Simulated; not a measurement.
# Sb3Rh3Te3, a composed functional: a self-consistent calculation at fixed positions

Program: an electronic-structure code (development build), plane waves with its own PAW datasets. The cell is a known structure type with other elements put in, at an estimated volume. It was generated, and needn't be a real material.

## Input

Lengths are in Å, energies in eV and positions fractional. Keys for the starting density, mixing and convergence are left out.

```yaml
crystal:
  lattice:
    - [3.99808875, 6.92488972, 0.0]
    - [-3.99808875, 6.92488972, 0.0]
    - [0.0, 0.0, 3.9148066]
  atoms:
    - { symbol: Sb, position: [0.7349, 0.2651, 0.5] }
    - { symbol: Sb, position: [0.2651, 0.0, 0.5] }
    - { symbol: Sb, position: [0.0, 0.7349, 0.5] }
    - { symbol: Rh, position: [0.3333, 0.3334, 0.5] }
    - { symbol: Rh, position: [0.6667, 0.6666, 0.5] }
    - { symbol: Te, position: [0.40225, 0.59775, 0.0] }
    - { symbol: Te, position: [0.59775, 0.0, 0.0] }
    - { symbol: Te, position: [0.0, 0.40225, 0.0] }
    - { symbol: Rh, position: [0.0, 0.0, 0.0] }
kpoints:
  mp_grid: { grid: [3, 3, 5], shift: [0.0, 0.0, 0.0] }
magnetization:
  spin_polarized: false
scf:
  occupations: { method: fermi_dirac }
  lower_state_search: "off"
hamiltonian:
  pseudopotentials: { kind: paw }
  xc:
    exchange: { pbe: { weight: 1.0, kappa: 0.94, mu: 0.2386 } }
    correlation: lyp
basis:
  ecutwfc: 420
```

## Result

- Free energy: -59734.6997 eV per cell, -6637.1889 eV per atom (its zero depends on the PAW datasets)
- Energy extrapolated to zero smearing: -59734.6094 eV per cell
- Valence electrons: 144
- k-points at the start of the run: 12
- Spin: not polarised

Electrons near each atom are the smooth valence density's integral over a sphere (radii in Å: Sb 1.40, Rh 1.40, Te 1.40). The spheres may overlap, only waves up to 11 Å⁻¹ are summed, and the values aren't ionic charges.

| Atom | Electrons |
|---|---|
| Sb 1 | 13.00 |
| Sb 2 | 13.00 |
| Sb 3 | 13.00 |
| Rh 4 | 15.96 |
| Rh 5 | 15.96 |
| Te 6 | 13.97 |
| Te 7 | 13.97 |
| Te 8 | 13.97 |
| Rh 9 | 16.12 |

Long-wave Fourier components of the smooth valence density, as the integral over the cell of the density times exp(-iG·r), in electrons:

| h k l | d, Å | Re | Im |
|---|---|---|---|
| 0 1 0 | 6.925 | 1.72 | 0.00 |
| 1 0 0 | 6.925 | 1.74 | 0.00 |
| 1 1 0 | 6.925 | 1.74 | 0.00 |
| 1 2 0 | 3.998 | 11.5 | 0.60 |
| 1 -1 0 | 3.998 | 11.5 | 0.60 |
| 2 1 0 | 3.998 | 11.5 | -0.60 |
| 0 0 1 | 3.915 | -10.7 | 0.00 |
| 0 2 0 | 3.462 | 8.04 | 0.00 |
| 2 0 0 | 3.462 | 8.02 | 0.00 |
| 2 2 0 | 3.462 | 8.02 | 0.00 |
| 0 1 1 | 3.408 | 9.19 | 0.00 |
| 0 1 -1 | 3.408 | 9.19 | 0.00 |
| 1 0 1 | 3.408 | 9.18 | 0.00 |
| 1 0 -1 | 3.408 | 9.18 | 0.00 |

This state isn't known to be the ground state.
